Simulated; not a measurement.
# CsHgN3O6, PBE: a self-consistent calculation at fixed positions

Program: an electronic-structure code (development build), plane waves with its own PAW datasets. The cell matches entry 1010350 of the Crystallography Open Database, at 0.986 times its volume per atom.

## Input

Lengths are in Å, energies in eV and positions fractional. Keys for the starting density, mixing and convergence are left out.

```yaml
crystal:
  lattice:
    - [5.449029, 0.0, 0.0]
    - [0.0, 5.449029, 0.0]
    - [0.0, 0.0, 5.449029]
  atoms:
    - { symbol: Cs, position: [0.0, 0.0, 0.0] }
    - { symbol: Hg, position: [0.5, 0.5, 0.5] }
    - { symbol: "N", position: [0.0, 0.5, 0.5] }
    - { symbol: "N", position: [0.5, 0.0, 0.5] }
    - { symbol: "N", position: [0.5, 0.5, 0.0] }
    - { symbol: O, position: [0.0, 0.24, 0.5] }
    - { symbol: O, position: [0.0, 0.76, 0.5] }
    - { symbol: O, position: [0.5, 0.0, 0.24] }
    - { symbol: O, position: [0.5, 0.0, 0.76] }
    - { symbol: O, position: [0.24, 0.5, 0.0] }
    - { symbol: O, position: [0.76, 0.5, 0.0] }
kpoints:
  mp_grid: { grid: [4, 4, 4], shift: [0.5, 0.5, 0.5] }
magnetization:
  spin_polarized: false
scf:
  occupations: { method: fermi_dirac }
  lower_state_search: "off"
hamiltonian:
  pseudopotentials: { kind: paw }
  xc: pbe
basis:
  ecutwfc: 420
```

## Result

- Free energy: -24017.3390 eV per cell, -2183.3945 eV per atom (its zero depends on the PAW datasets)
- Energy extrapolated to zero smearing: -24017.0829 eV per cell
- Valence electrons: 80
- k-points at the start of the run: 4
- Spin: not polarised

Electrons near each atom are the smooth valence density's integral over a sphere (radii in Å: Cs 1.40, Hg 1.40, N 1.02, O 0.95). The spheres may overlap, only waves up to 11 Å⁻¹ are summed, and the values aren't ionic charges.

| Atom | Electrons |
|---|---|
| Cs 1 | 6.73 |
| Hg 2 | 18.48 |
| N 3 | 5.00 |
| N 4 | 5.00 |
| N 5 | 5.00 |
| O 6 | 5.53 |
| O 7 | 5.53 |
| O 8 | 5.53 |
| O 9 | 5.53 |
| O 10 | 5.53 |
| O 11 | 5.53 |

Long-wave Fourier components of the smooth valence density, as its integral over the cell times exp(-iG·r), in electrons:

| h k l | d, Å | Re | Im |
|---|---|---|---|
| 0 0 1 | 5.449 | -14.4 | 0.00 |
| 0 1 0 | 5.449 | -14.4 | 0.00 |
| 1 0 0 | 5.449 | -14.4 | 0.00 |
| 0 1 1 | 3.853 | 5.86 | 0.00 |
| 0 1 -1 | 3.853 | 5.86 | 0.00 |
| 1 0 1 | 3.853 | 5.86 | 0.00 |
| 1 0 -1 | 3.853 | 5.86 | 0.00 |
| 1 1 0 | 3.853 | 5.86 | 0.00 |
| 1 -1 0 | 3.853 | 5.86 | 0.00 |
| 1 1 1 | 3.146 | -1.80 | 0.00 |
| 1 1 -1 | 3.146 | -1.80 | 0.00 |
| 1 -1 1 | 3.146 | -1.80 | 0.00 |
| 1 -1 -1 | 3.146 | -1.80 | 0.00 |
| 0 0 2 | 2.724 | 30.2 | 0.00 |

This state isn't known to be the ground state.
